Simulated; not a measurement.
# Mg15Pt8Si8, a composed functional: a self-consistent calculation at fixed positions

Program: an electronic-structure code (development build), plane waves with its own PAW datasets. The cell is a crystal's, with a point defect. It was generated, and needn't be a real material.

## Input

Lengths are in Å, energies in eV and positions fractional. Keys for the starting density, mixing and convergence are left out.

```yaml
crystal:
  lattice:
    - [4.042845, 7.145261, -0.006156]
    - [-4.13176, 7.196596, 0.002293]
    - [2.01294, 3.570391, 8.325895]
  atoms:
    - { symbol: Mg, position: [0.387552, 0.163732, 0.574547] }
    - { symbol: Mg, position: [0.372577, 0.651849, 0.592291] }
    - { symbol: Mg, position: [0.889494, 0.159892, 0.575942] }
    - { symbol: Mg, position: [0.876948, 0.681059, 0.571984] }
    - { symbol: Mg, position: [0.296182, 0.340997, 0.086349] }
    - { symbol: Mg, position: [0.294962, 0.835696, 0.073905] }
    - { symbol: Mg, position: [0.796801, 0.33054, 0.063382] }
    - { symbol: Mg, position: [0.790557, 0.842376, 0.063524] }
    - { symbol: Mg, position: [0.219993, 0.67395, 0.900191] }
    - { symbol: Mg, position: [0.711115, 0.164507, 0.92397] }
    - { symbol: Mg, position: [0.697277, 0.662546, 0.913873] }
    - { symbol: Mg, position: [0.146649, 0.323883, 0.425507] }
    - { symbol: Mg, position: [0.140955, 0.813374, 0.419218] }
    - { symbol: Mg, position: [0.626925, 0.332141, 0.440742] }
    - { symbol: Mg, position: [0.639473, 0.81514, 0.413447] }
    - { symbol: Pt, position: [0.043101, 0.155466, 0.252406] }
    - { symbol: Pt, position: [0.023141, 0.686362, 0.261533] }
    - { symbol: Pt, position: [0.541095, 0.180682, 0.253222] }
    - { symbol: Pt, position: [0.535717, 0.659039, 0.24947] }
    - { symbol: Pt, position: [0.473695, 0.322014, 0.762692] }
    - { symbol: Pt, position: [0.438507, 0.839087, 0.762086] }
    - { symbol: Pt, position: [0.957354, 0.325944, 0.757899] }
    - { symbol: Pt, position: [0.958908, 0.834582, 0.734668] }
    - { symbol: Si, position: [0.378563, 0.010514, 0.238521] }
    - { symbol: Si, position: [0.37719, 0.496437, 0.236798] }
    - { symbol: Si, position: [0.863083, 0.012499, 0.257022] }
    - { symbol: Si, position: [0.871791, 0.502129, 0.2492] }
    - { symbol: Si, position: [0.143431, 0.001736, 0.757795] }
    - { symbol: Si, position: [0.122272, 0.479903, 0.753154] }
    - { symbol: Si, position: [0.612141, 0.012402, 0.755182] }
    - { symbol: Si, position: [0.646268, 0.490577, 0.74506] }
kpoints:
  mp_grid: { grid: [3, 3, 2], shift: [0.5, 0.0, 0.0] }
magnetization:
  spin_polarized: false
scf:
  occupations: { method: fermi_dirac, width: 0.0154 }
  lower_state_search: "off"
hamiltonian:
  pseudopotentials: { kind: paw }
  xc: { exchange: r2scan, correlation: pbesol }
basis:
  ecutwfc: 500
```

## Result

- Free energy: -134472.4006 eV per cell, -4337.8194 eV per atom (its zero depends on the PAW datasets)
- Energy extrapolated to zero smearing: -134472.3994 eV per cell
- Valence electrons: 326
- k-points at the start of the run: 10
- Spin: not polarised

Electrons near each atom are the smooth valence density's integral over a sphere (radii in Å: Mg 1.40, Pt 1.40, Si 1.40). The spheres may overlap, only waves up to 11 Å⁻¹ are summed, and the values aren't ionic charges.

| Atom | Electrons |
|---|---|
| Mg 1 | 9.25 |
| Mg 2 | 9.28 |
| Mg 3 | 9.27 |
| Mg 4 | 9.30 |
| Mg 5 | 9.23 |
| Mg 6 | 9.24 |
| Mg 7 | 9.25 |
| Mg 8 | 9.15 |
| Mg 9 | 9.32 |
| Mg 10 | 9.35 |
| Mg 11 | 9.29 |
| Mg 12 | 9.23 |
| Mg 13 | 9.35 |
| Mg 14 | 9.24 |
| Mg 15 | 9.27 |
| Pt 16 | 17.42 |
| Pt 17 | 17.47 |
| Pt 18 | 17.59 |
| Pt 19 | 17.42 |
| Pt 20 | 17.51 |
| Pt 21 | 17.58 |
| Pt 22 | 17.63 |
| Pt 23 | 17.39 |
| Si 24 | 3.74 |
| Si 25 | 4.01 |
| Si 26 | 4.03 |
| Si 27 | 3.68 |
| Si 28 | 4.14 |
| Si 29 | 3.66 |
| Si 30 | 3.89 |
| Si 31 | 3.92 |

Long-wave Fourier components of the smooth valence density, as its integral over the cell times exp(-iG·r), in electrons:

| h k l | d, Å | Re | Im |
|---|---|---|---|
| 0 0 1 | 8.329 | -7.89 | -1.06 |
| 0 1 0 | 7.140 | -1.71 | 6.59 |
| 1 1 0 | 6.588 | 14.3 | 7.82 |
| 1 1 1 | 6.585 | 6.59 | 3.41 |
| 1 0 0 | 6.508 | -4.15 | 8.24 |
| 1 0 1 | 6.498 | -10.2 | 6.72 |
| 0 1 1 | 5.425 | -4.92 | 2.35 |
| 0 1 -1 | 5.417 | -0.22 | 4.97 |
| 1 1 -1 | 4.391 | 6.23 | -6.47 |
| 1 1 2 | 4.389 | -1.59 | 6.14 |
| 1 0 -1 | 4.370 | -3.69 | 8.29 |
| 1 0 2 | 4.361 | -6.95 | 4.48 |
| 0 0 2 | 4.165 | -59.1 | 1.23 |
| 2 1 1 | 4.104 | 7.20 | -3.70 |

This state isn't known to be the ground state.
